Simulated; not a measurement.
# Ca6Pd2, a composed functional: a self-consistent calculation at fixed positions

Program: an electronic-structure code (development build), plane waves with its own PAW datasets. The cell is a known structure type with other elements put in, at an estimated volume. It was generated, and needn't be a real material.

## Input

Lengths are in Å, energies in eV and positions fractional. Keys for the starting density, mixing and convergence are left out.

```yaml
crystal:
  lattice:
    - [7.126173, 0.0, 0.0]
    - [-3.563086, 6.171447, 0.0]
    - [0.0, 0.0, 4.067961]
  atoms:
    - { symbol: Ca, position: [0.3877, 0.3019, 0.25] }
    - { symbol: Ca, position: [0.0858, 0.3877, 0.75] }
    - { symbol: Ca, position: [0.6981, 0.0858, 0.25] }
    - { symbol: Ca, position: [0.6123, 0.6981, 0.75] }
    - { symbol: Ca, position: [0.9142, 0.6123, 0.25] }
    - { symbol: Ca, position: [0.3019, 0.9142, 0.75] }
    - { symbol: Pd, position: [0.3333, 0.6667, 0.25] }
    - { symbol: Pd, position: [0.6666, 0.3333, 0.75] }
kpoints:
  mp_grid: { grid: [3, 3, 5], shift: [0.0, 0.0, 0.5] }
magnetization:
  spin_polarized: false
scf:
  occupations: { method: gaussian, width: 0.271 }
  lower_state_search: "off"
hamiltonian:
  pseudopotentials: { kind: paw }
  xc: { exchange: { rpw86: 0.75, rpbe: 0.25 }, correlation: lda }
basis:
  ecutwfc: 420
```

## Result

- Free energy: -25239.4208 eV per cell, -3154.9276 eV per atom (its zero depends on the PAW datasets)
- Energy extrapolated to zero smearing: -25239.3352 eV per cell
- Valence electrons: 96
- k-points at the start of the run: 15
- Spin: not polarised

Electrons near each atom are the smooth valence density's integral over a sphere (radii in Å: Ca 1.40, Pd 1.40). The spheres may overlap, only waves up to 11 Å⁻¹ are summed, and the values aren't ionic charges.

| Atom | Electrons |
|---|---|
| Ca 1 | 8.75 |
| Ca 2 | 8.75 |
| Ca 3 | 8.75 |
| Ca 4 | 8.75 |
| Ca 5 | 8.75 |
| Ca 6 | 8.75 |
| Pd 7 | 17.64 |
| Pd 8 | 17.64 |

Long-wave Fourier components of the smooth valence density, as its integral over the cell times exp(-iG·r), in electrons:

| h k l | d, Å | Re | Im |
|---|---|---|---|
| 1 0 0 | 6.171 | -19.9 | -0.01 |
| 0 1 0 | 6.171 | -19.9 | 0.00 |
| 1 -1 0 | 6.171 | -19.9 | -0.01 |
| 1 1 0 | 3.563 | 11.8 | 0.01 |
| 2 -1 0 | 3.563 | 11.8 | 0.02 |
| 1 -2 0 | 3.563 | 11.8 | 0.01 |
| 1 0 1 | 3.397 | -12.2 | -0.01 |
| 1 0 -1 | 3.397 | 12.2 | 0.01 |
| 0 1 1 | 3.397 | 12.2 | 0.00 |
| 0 1 -1 | 3.397 | -12.2 | 0.00 |
| 1 -1 1 | 3.397 | 12.2 | 0.01 |
| 1 -1 -1 | 3.397 | -12.2 | -0.01 |
| 2 0 0 | 3.086 | -13.7 | -0.01 |
| 0 2 0 | 3.086 | -13.7 | 0.00 |

This state isn't known to be the ground state.
